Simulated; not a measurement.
# BiBa2Sb2, r2SCAN: a self-consistent calculation at fixed positions

Program: an electronic-structure code (development build), plane waves with its own PAW datasets. The cell is strained, with displaced atoms. It was generated, and needn't be a real material.

## Input

Lengths are in Å, energies in eV and positions fractional. Keys for the starting density, mixing and convergence are left out.

```yaml
crystal:
  lattice:
    - [-2.460834, 3.868188, 5.074457]
    - [4.884154, -0.037197, 0.010687]
    - [2.40129, 4.001229, -5.206655]
  atoms:
    - { symbol: Bi, position: [0.987733, 0.02327, 0.978992] }
    - { symbol: Ba, position: [0.728585, 0.212525, 0.242629] }
    - { symbol: Ba, position: [0.312859, 0.802125, 0.767806] }
    - { symbol: Sb, position: [0.724348, 0.486221, 0.72343] }
    - { symbol: Sb, position: [0.282901, 0.478232, 0.258428] }
kpoints:
  mp_grid: { grid: [3, 4, 3], shift: [0.5, 0.0, 0.5] }
magnetization:
  spin_polarized: false
scf:
  occupations: { method: cold, width: 0.0595 }
  lower_state_search: "off"
hamiltonian:
  pseudopotentials: { kind: paw }
  xc: r2scan
basis:
  ecutwfc: 500
```

## Result

- Free energy: -37342.6961 eV per cell, -7468.5392 eV per atom (its zero depends on the PAW datasets)
- Energy extrapolated to zero smearing: -37342.6962 eV per cell
- Valence electrons: 65
- k-points at the start of the run: 19
- Spin: not polarised

Electrons near each atom are the smooth valence density's integral over a sphere (radii in Å: Bi 1.40, Ba 1.40, Sb 1.40). The spheres may overlap, only waves up to 11 Å⁻¹ are summed, and the values aren't ionic charges.

| Atom | Electrons |
|---|---|
| Bi 1 | 12.83 |
| Ba 2 | 7.35 |
| Ba 3 | 7.35 |
| Sb 4 | 13.10 |
| Sb 5 | 13.09 |

Long-wave Fourier components of the smooth valence density, as its integral over the cell times exp(-iG·r), in electrons:

| h k l | d, Å | Re | Im |
|---|---|---|---|
| 0 0 1 | 6.351 | 11.0 | 1.45 |
| 1 0 0 | 6.150 | 4.02 | 1.55 |
| 1 0 -1 | 5.144 | 23.5 | -1.35 |
| 0 1 0 | 4.419 | -9.01 | -4.32 |
| 1 -1 -1 | 4.405 | -12.8 | 5.43 |
| 1 -1 0 | 4.177 | 4.17 | 2.58 |
| 0 1 1 | 4.121 | 2.42 | 1.01 |
| 1 0 1 | 3.933 | -1.50 | -0.15 |
| 0 1 -1 | 3.277 | 18.5 | -2.28 |
| 1 -1 -2 | 3.239 | 16.3 | -0.54 |
| 2 -1 -1 | 3.210 | 20.8 | -1.12 |
| 1 1 0 | 3.194 | 17.7 | -1.43 |
| 1 0 -2 | 3.182 | 8.29 | -1.49 |
| 0 0 2 | 3.176 | -17.4 | 0.59 |

This state isn't known to be the ground state.
